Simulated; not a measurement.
# Rh4Mg4Pr4, a composed functional: a self-consistent calculation at fixed positions

Program: an electronic-structure code (development build), plane waves with its own PAW datasets. The cell is strained, with displaced atoms. It was generated, and needn't be a real material.

## Input

Lengths are in Å, energies in eV and positions fractional. Keys for the starting density, mixing and convergence are left out.

```yaml
crystal:
  lattice:
    - [7.473676, 0.024458, 0.00409]
    - [0.014099, 4.275858, 0.002908]
    - [0.004928, 0.006078, 8.965067]
  atoms:
    - { symbol: Rh, position: [0.253321, 0.262583, 0.387057] }
    - { symbol: Rh, position: [0.239115, 0.757951, 0.875485] }
    - { symbol: Rh, position: [0.753249, 0.22267, 0.139539] }
    - { symbol: Rh, position: [0.723569, 0.731495, 0.655919] }
    - { symbol: Mg, position: [0.086466, 0.229311, 0.047875] }
    - { symbol: Mg, position: [0.365165, 0.685727, 0.52674] }
    - { symbol: Mg, position: [0.628205, 0.217326, 0.477495] }
    - { symbol: Mg, position: [0.840235, 0.751775, 0.95003] }
    - { symbol: Pr, position: [0.048783, 0.233349, 0.677612] }
    - { symbol: Pr, position: [0.465686, 0.723907, 0.201782] }
    - { symbol: Pr, position: [0.534248, 0.203827, 0.820493] }
    - { symbol: Pr, position: [0.948322, 0.748277, 0.324838] }
kpoints:
  mp_grid: { grid: [3, 4, 2], shift: [0.5, 0.0, 0.5] }
magnetization:
  spin_polarized: false
scf:
  occupations: { method: fermi_dirac, width: 0.0577 }
  lower_state_search: "off"
hamiltonian:
  pseudopotentials: { kind: paw }
  xc: { exchange: slater, correlation: lyp }
basis:
  ecutwfc: 420
```

## Result

- Free energy: -59177.5565 eV per cell, -4931.4630 eV per atom (its zero depends on the PAW datasets)
- Energy extrapolated to zero smearing: -59177.1475 eV per cell
- Valence electrons: 160
- k-points at the start of the run: 12
- Spin: not polarised

Electrons near each atom are the smooth valence density's integral over a sphere (radii in Å: Rh 1.40, Mg 1.40, Pr 1.40). The spheres may overlap, only waves up to 11 Å⁻¹ are summed, and the values aren't ionic charges.

| Atom | Electrons |
|---|---|
| Rh 1 | 16.19 |
| Rh 2 | 16.06 |
| Rh 3 | 16.17 |
| Rh 4 | 16.16 |
| Mg 5 | 9.03 |
| Mg 6 | 9.24 |
| Mg 7 | 9.07 |
| Mg 8 | 9.06 |
| Pr 9 | 10.35 |
| Pr 10 | 10.36 |
| Pr 11 | 10.40 |
| Pr 12 | 10.35 |

Long-wave Fourier components of the smooth valence density, as its integral over the cell times exp(-iG·r), in electrons:

| h k l | d, Å | Re | Im |
|---|---|---|---|
| 0 0 1 | 8.965 | -2.06 | 1.72 |
| 1 0 0 | 7.474 | -1.78 | 2.78 |
| 1 0 1 | 5.744 | 10.6 | 3.59 |
| 1 0 -1 | 5.737 | 10.7 | 6.90 |
| 0 0 2 | 4.482 | 1.05 | 2.80 |
| 0 1 0 | 4.276 | 1.75 | -0.01 |
| 0 1 1 | 3.861 | -11.4 | 4.24 |
| 0 1 -1 | 3.857 | 24.0 | 2.04 |
| 1 0 2 | 3.846 | 35.6 | -7.21 |
| 1 0 -2 | 3.842 | -32.3 | -6.69 |
| 2 0 0 | 3.737 | -25.5 | -4.44 |
| 1 1 0 | 3.722 | 0.86 | 1.27 |
| 1 -1 0 | 3.701 | 3.05 | 7.83 |
| 2 0 1 | 3.450 | 11.4 | -2.41 |

This state isn't known to be the ground state.
